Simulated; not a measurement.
# Bi4O4Cl2Br2, a composed functional: a self-consistent calculation at fixed positions

Program: an electronic-structure code (development build), plane waves with its own PAW datasets. The cell is a stack of two films. It was generated, and needn't be a real material.

## Input

Lengths are in Å, energies in eV and positions fractional. Keys for the starting density, mixing and convergence are left out.

```yaml
crystal:
  lattice:
    - [3.934212, 0.035063, -0.009331]
    - [0.069377, 7.773228, -0.020399]
    - [-0.020116, -0.022226, 8.432816]
  atoms:
    - { symbol: Bi, position: [0.341827, 0.834177, 0.114378] }
    - { symbol: Bi, position: [0.880403, 0.203793, 0.348786] }
    - { symbol: O, position: [0.328459, 0.002803, 0.310568] }
    - { symbol: O, position: [0.870275, 0.036351, 0.095436] }
    - { symbol: Cl, position: [0.339128, 0.373393, 0.104896] }
    - { symbol: Cl, position: [0.884048, 0.651524, 0.337373] }
    - { symbol: O, position: [0.006619, 0.263847, 0.841867] }
    - { symbol: O, position: [0.551148, 0.282059, 0.629618] }
    - { symbol: Br, position: [0.524504, 0.896521, 0.840012] }
    - { symbol: Br, position: [0.075327, 0.613179, 0.610405] }
    - { symbol: Bi, position: [0.578547, 0.3976, 0.875326] }
    - { symbol: Bi, position: [0.055909, 0.093528, 0.602624] }
kpoints:
  mp_grid: { grid: [5, 3, 2], shift: [0.0, 0.0, 0.5] }
magnetization:
  spin_polarized: false
scf:
  occupations: { method: fermi_dirac }
  lower_state_search: "off"
hamiltonian:
  pseudopotentials: { kind: paw }
  xc: { exchange: slater, correlation: lda }
basis:
  ecutwfc: 420
```

## Result

- Free energy: -58031.7284 eV per cell, -4835.9774 eV per atom (its zero depends on the PAW datasets)
- Energy extrapolated to zero smearing: -58031.6366 eV per cell
- Valence electrons: 112
- k-points at the start of the run: 15
- Spin: not polarised

Electrons near each atom are the smooth valence density's integral over a sphere (radii in Å: Bi 1.40, O 0.95, Cl 1.28, Br 1.40). The spheres may overlap, only waves up to 11 Å⁻¹ are summed, and the values aren't ionic charges.

| Atom | Electrons |
|---|---|
| Bi 1 | 12.77 |
| Bi 2 | 12.85 |
| O 3 | 5.54 |
| O 4 | 5.41 |
| Cl 5 | 6.40 |
| Cl 6 | 6.12 |
| O 7 | 5.62 |
| O 8 | 5.49 |
| Br 9 | 6.14 |
| Br 10 | 5.97 |
| Bi 11 | 13.10 |
| Bi 12 | 12.86 |

Long-wave Fourier components of the smooth valence density, as its integral over the cell times exp(-iG·r), in electrons:

| h k l | d, Å | Re | Im |
|---|---|---|---|
| 0 0 1 | 8.433 | 3.12 | -1.90 |
| 0 1 0 | 7.772 | 12.8 | -21.0 |
| 0 1 -1 | 5.730 | -16.0 | 18.5 |
| 0 1 1 | 5.700 | 5.68 | -3.06 |
| 0 0 2 | 4.216 | -5.51 | -2.51 |
| 1 0 0 | 3.934 | 4.35 | -1.76 |
| 0 2 0 | 3.886 | -6.36 | 4.03 |
| 0 1 -2 | 3.714 | -11.1 | 12.6 |
| 0 1 2 | 3.698 | 8.96 | -9.86 |
| 1 0 -1 | 3.571 | -15.5 | 0.73 |
| 1 0 1 | 3.558 | -21.9 | -7.17 |
| 0 2 -1 | 3.536 | 8.08 | 28.1 |
| 1 1 0 | 3.535 | 20.3 | -14.4 |
| 0 2 1 | 3.522 | -1.82 | 30.3 |

This state isn't known to be the ground state.
